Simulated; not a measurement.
# EuPtGe3, LDA: a self-consistent calculation at fixed positions

Program: an electronic-structure code (development build), plane waves with its own PAW datasets. The cell matches entry 8102937 of the Crystallography Open Database, at 1.009 times its volume per atom.

## Input

Lengths are in Å, energies in eV and positions fractional. Keys for the starting density, mixing and convergence are left out.

```yaml
crystal:
  lattice:
    - [-2.23827872, 2.23827872, 5.04619444]
    - [2.23827872, -2.23827872, 5.04619444]
    - [2.23827872, 2.23827872, -5.04619444]
  atoms:
    - { symbol: Eu, position: [0.0, 0.0, 0.0] }
    - { symbol: Pt, position: [0.64751, 0.64751, 0.0] }
    - { symbol: Ge, position: [0.4045, 0.4045, 0.0] }
    - { symbol: Ge, position: [0.75688, 0.25688, 0.5] }
    - { symbol: Ge, position: [0.25688, 0.75688, 0.5] }
kpoints:
  mp_grid: { grid: [5, 5, 6], shift: [0.0, 0.0, 0.0] }
magnetization:
  spin_polarized: false
scf:
  occupations: { method: fermi_dirac, width: 0.1052 }
  lower_state_search: "off"
hamiltonian:
  pseudopotentials: { kind: paw }
  xc: lda
basis:
  ecutwfc: 420
```

## Result

- Free energy: -33455.1752 eV per cell, -6691.0350 eV per atom (its zero depends on the PAW datasets)
- Energy extrapolated to zero smearing: -33454.7038 eV per cell
- Valence electrons: 77
- k-points at the start of the run: 48
- Spin: not polarised

Electrons near each atom are the smooth valence density's integral over a sphere (radii in Å: Eu 1.40, Pt 1.40, Ge 1.40). The spheres may overlap, only waves up to 11 Å⁻¹ are summed, and the values aren't ionic charges.

| Atom | Electrons |
|---|---|
| Eu 1 | 14.66 |
| Pt 2 | 17.19 |
| Ge 3 | 13.13 |
| Ge 4 | 13.12 |
| Ge 5 | 13.12 |

Long-wave Fourier components of the smooth valence density, as its integral over the cell times exp(-iG·r), in electrons:

| h k l | d, Å | Re | Im |
|---|---|---|---|
| 1 1 -1 | 5.046 | -10.3 | -1.04 |
| 0 1 0 | 4.092 | -5.38 | 4.55 |
| 0 1 -1 | 4.092 | -5.38 | 4.55 |
| 1 0 0 | 4.092 | -5.38 | 4.55 |
| 1 0 -1 | 4.092 | -5.38 | 4.55 |
| 0 0 1 | 3.165 | 11.5 | 0.00 |
| 1 -1 0 | 3.165 | 11.5 | 0.00 |
| 1 2 -2 | 2.689 | 19.8 | -5.40 |
| 1 2 -1 | 2.689 | 19.8 | -5.40 |
| 2 1 -2 | 2.689 | 19.8 | -5.40 |
| 2 1 -1 | 2.689 | 19.8 | -5.40 |
| 0 2 -1 | 2.682 | 27.2 | -2.40 |
| 1 1 0 | 2.682 | 27.2 | -2.40 |
| 1 1 -2 | 2.682 | 27.2 | -2.40 |

This state isn't known to be the ground state.
